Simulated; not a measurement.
# Al4O8Cd2, a composed functional: a self-consistent calculation at fixed positions

Program: an electronic-structure code (development build), plane waves with its own PAW datasets. The cell is a known structure type with other elements put in, at an estimated volume. It was generated, and needn't be a real material.

## Input

Lengths are in Å, energies in eV and positions fractional. Keys for the starting density, mixing and convergence are left out.

```yaml
crystal:
  lattice:
    - [0.0, 4.244095, 4.244095]
    - [4.244095, 0.0, 4.244095]
    - [4.244095, 4.244095, 0.0]
  atoms:
    - { symbol: Al, position: [0.625, 0.625, 0.625] }
    - { symbol: Al, position: [0.125, 0.625, 0.625] }
    - { symbol: Al, position: [0.625, 0.625, 0.125] }
    - { symbol: Al, position: [0.625, 0.125, 0.625] }
    - { symbol: O, position: [0.865, 0.865, 0.865] }
    - { symbol: O, position: [0.845, 0.385, 0.385] }
    - { symbol: O, position: [0.865, 0.865, 0.405] }
    - { symbol: O, position: [0.385, 0.845, 0.385] }
    - { symbol: O, position: [0.405, 0.865, 0.865] }
    - { symbol: O, position: [0.385, 0.385, 0.385] }
    - { symbol: O, position: [0.865, 0.405, 0.865] }
    - { symbol: O, position: [0.385, 0.385, 0.845] }
    - { symbol: Cd, position: [0.0, 0.0, 0.0] }
    - { symbol: Cd, position: [0.25, 0.25, 0.25] }
kpoints:
  mp_grid: { grid: [4, 4, 4], shift: [0.0, 0.0, 0.0] }
magnetization:
  spin_polarized: false
scf:
  occupations: { method: fermi_dirac }
  lower_state_search: "off"
hamiltonian:
  pseudopotentials: { kind: paw }
  xc: { exchange: r2scan, correlation: pbe }
basis:
  ecutwfc: 500
```

## Result

- Free energy: -23260.3895 eV per cell, -1661.4564 eV per atom (its zero depends on the PAW datasets)
- Energy extrapolated to zero smearing: -23260.3895 eV per cell
- Valence electrons: 100
- k-points at the start of the run: 8
- Spin: not polarised

Electrons near each atom are the smooth valence density's integral over a sphere (radii in Å: Al 1.40, O 0.95, Cd 1.40). The spheres may overlap, only waves up to 11 Å⁻¹ are summed, and the values aren't ionic charges.

| Atom | Electrons |
|---|---|
| Al 1 | 2.70 |
| Al 2 | 2.70 |
| Al 3 | 2.70 |
| Al 4 | 2.70 |
| O 5 | 5.83 |
| O 6 | 5.83 |
| O 7 | 5.83 |
| O 8 | 5.83 |
| O 9 | 5.83 |
| O 10 | 5.83 |
| O 11 | 5.83 |
| O 12 | 5.83 |
| Cd 13 | 19.46 |
| Cd 14 | 19.46 |

Long-wave Fourier components of the smooth valence density, as its integral over the cell times exp(-iG·r), in electrons:

| h k l | d, Å | Re | Im |
|---|---|---|---|
| 0 0 1 | 4.901 | 11.9 | -11.9 |
| 0 1 0 | 4.901 | 11.9 | -11.9 |
| 1 0 0 | 4.901 | 11.9 | -11.9 |
| 1 1 1 | 4.901 | 11.9 | 11.9 |
| 0 1 -1 | 3.001 | 27.6 | 0.00 |
| 1 0 -1 | 3.001 | 27.6 | 0.00 |
| 1 1 2 | 3.001 | 27.6 | 0.00 |
| 1 2 1 | 3.001 | 27.6 | 0.00 |
| 1 -1 0 | 3.001 | 27.6 | 0.00 |
| 2 1 1 | 3.001 | 27.6 | 0.00 |
| 0 1 2 | 2.559 | 11.5 | 11.5 |
| 0 2 1 | 2.559 | 11.5 | 11.5 |
| 1 0 2 | 2.559 | 11.5 | 11.5 |
| 1 1 -1 | 2.559 | 11.5 | -11.5 |

This state isn't known to be the ground state.
